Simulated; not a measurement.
# Sb4FeO5, r2SCAN: a self-consistent calculation at fixed positions

Program: an electronic-structure code (development build), plane waves with its own PAW datasets. The cell is a crystal's, with a point defect. It was generated, and needn't be a real material.

## Input

Lengths are in Å, energies in eV and positions fractional. Keys for the starting density, mixing and convergence are left out.

```yaml
crystal:
  lattice:
    - [2.904351, 4.98806, -0.022451]
    - [-2.763243, 4.906591, 0.042178]
    - [-0.104005, -3.288177, 5.120126]
  atoms:
    - { symbol: Sb, position: [0.28681, 0.391471, 0.048229] }
    - { symbol: Sb, position: [0.117213, 0.096365, 0.382927] }
    - { symbol: Sb, position: [0.636027, 0.637762, 0.927632] }
    - { symbol: Sb, position: [0.872597, 0.775477, 0.545693] }
    - { symbol: Fe, position: [0.540897, 0.946474, 0.774686] }
    - { symbol: O, position: [0.260908, 0.534157, 0.734727] }
    - { symbol: O, position: [0.954212, 0.301604, 0.777676] }
    - { symbol: O, position: [0.470014, 0.047049, 0.226276] }
    - { symbol: O, position: [0.75238, 0.469168, 0.212298] }
    - { symbol: O, position: [0.067639, 0.799933, 0.264227] }
kpoints:
  mp_grid: { grid: [4, 4, 4], shift: [0.5, 0.0, 0.5] }
magnetization:
  spin_polarized: false
scf:
  occupations: { method: fermi_dirac, width: 0.1433 }
  lower_state_search: "off"
hamiltonian:
  pseudopotentials: { kind: paw }
  xc: r2scan
total_charge: 2
basis:
  ecutwfc: 500
```

## Result

- Free energy: -33335.3702 eV per cell, -3333.5370 eV per atom (its zero depends on the PAW datasets)
- Energy extrapolated to zero smearing: -33335.1458 eV per cell
- Valence electrons: 104
- k-points at the start of the run: 32
- Spin: not polarised

Electrons near each atom are the smooth valence density's integral over a sphere (radii in Å: Sb 1.40, Fe 1.40, O 0.95). The spheres may overlap, only waves up to 11 Å⁻¹ are summed, and the values aren't ionic charges.

| Atom | Electrons |
|---|---|
| Sb 1 | 13.17 |
| Sb 2 | 13.96 |
| Sb 3 | 13.48 |
| Sb 4 | 13.05 |
| Fe 5 | 16.25 |
| O 6 | 5.68 |
| O 7 | 5.69 |
| O 8 | 5.55 |
| O 9 | 5.69 |
| O 10 | 6.02 |

Long-wave Fourier components of the smooth valence density, as its integral over the cell times exp(-iG·r), in electrons:

| h k l | d, Å | Re | Im |
|---|---|---|---|
| 0 0 1 | 5.126 | 5.91 | 5.87 |
| 1 0 0 | 4.712 | -2.77 | -0.17 |
| 1 1 -1 | 4.702 | -3.53 | 10.6 |
| 0 1 0 | 4.660 | 2.68 | 9.42 |
| 1 0 -1 | 4.213 | -12.6 | 11.3 |
| 1 1 0 | 4.168 | -23.3 | -4.84 |
| 0 1 -1 | 4.066 | -9.77 | -4.04 |
| 0 1 1 | 3.046 | -26.3 | -6.14 |
| 1 1 -2 | 3.029 | -21.8 | 3.76 |
| 1 0 1 | 3.017 | -29.1 | -13.0 |
| 2 1 -1 | 2.886 | 24.8 | 4.52 |
| 1 -1 0 | 2.832 | 12.8 | 2.99 |
| 1 2 -1 | 2.815 | 11.2 | 18.1 |
| 1 0 -2 | 2.637 | 7.60 | 0.57 |

This state isn't known to be the ground state.
